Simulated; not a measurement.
# Ga2Ag2CdAsPd, r2SCAN +U: a self-consistent calculation at fixed positions

Program: an electronic-structure code (development build), plane waves with its own PAW datasets. The cell is a stack of two films. It was generated, and needn't be a real material.

## Input

Lengths are in Å, energies in eV and positions fractional. Keys for the starting density, mixing and convergence are left out.

```yaml
crystal:
  lattice:
    - [3.783204, -0.009666, -0.008415]
    - [-0.011395, 4.432675, -0.005009]
    - [-0.017772, -0.008974, 7.980754]
  atoms:
    - { symbol: Ga, position: [0.386211, 0.823739, 0.126328] }
    - { symbol: Ga, position: [0.403691, 0.318515, 0.374155] }
    - { symbol: Ag, position: [0.870623, 0.322142, 0.130675] }
    - { symbol: Ag, position: [0.86317, 0.802856, 0.385241] }
    - { symbol: Cd, position: [0.733761, 0.510429, 0.686033] }
    - { symbol: As, position: [0.272263, 0.001533, 0.685486] }
    - { symbol: Pd, position: [0.283956, 0.512865, 0.892334] }
kpoints:
  mp_grid: { grid: [5, 4, 3], shift: [0.5, 0.0, 0.5] }
magnetization:
  spin_polarized: false
scf:
  occupations: { method: fermi_dirac }
  lower_state_search: "off"
hamiltonian:
  pseudopotentials: { kind: paw }
  xc: r2scan
  hubbard:
    projectors: all-electron-ortho-atomic
    sites: [{ species: Pd, l: d, u_eff: 2.47 }]
basis:
  ecutwfc: 500
```

## Result

- Free energy: -42905.3787 eV per cell, -6129.3398 eV per atom (its zero depends on the PAW datasets)
- Energy extrapolated to zero smearing: -42905.3389 eV per cell
- Valence electrons: 117
- k-points at the start of the run: 31
- Spin: not polarised

Electrons near each atom are the smooth valence density's integral over a sphere (radii in Å: Ga 1.40, Ag 1.40, Cd 1.40, As 1.40, Pd 1.40). The spheres may overlap, only waves up to 11 Å⁻¹ are summed, and the values aren't ionic charges.

| Atom | Electrons |
|---|---|
| Ga 1 | 11.97 |
| Ga 2 | 11.90 |
| Ag 3 | 18.09 |
| Ag 4 | 18.07 |
| Cd 5 | 18.93 |
| As 6 | 13.91 |
| Pd 7 | 17.58 |

Eigenvalues of the Hubbard occupation matrices (for one spin):

- Pd 7 4d: 0.91 0.95 0.96 0.98 0.98

Long-wave Fourier components of the smooth valence density, as its integral over the cell times exp(-iG·r), in electrons:

| h k l | d, Å | Re | Im |
|---|---|---|---|
| 0 0 1 | 7.981 | -0.95 | -1.42 |
| 0 1 0 | 4.433 | -20.1 | 2.71 |
| 0 0 2 | 3.990 | -15.4 | -6.16 |
| 0 1 -1 | 3.879 | -8.91 | 4.87 |
| 0 1 1 | 3.871 | -13.2 | -16.8 |
| 1 0 0 | 3.783 | -2.57 | -0.21 |
| 1 0 -1 | 3.424 | -10.9 | -6.37 |
| 1 0 1 | 3.413 | 9.38 | -19.2 |
| 0 1 -2 | 2.969 | 7.90 | 9.22 |
| 0 1 2 | 2.962 | -6.36 | -5.21 |
| 1 -1 0 | 2.885 | 1.56 | -13.3 |
| 1 1 0 | 2.870 | 1.16 | -12.6 |
| 1 0 -2 | 2.752 | -9.66 | -2.58 |
| 1 0 2 | 2.739 | 13.4 | -5.36 |

This state isn't known to be the ground state.
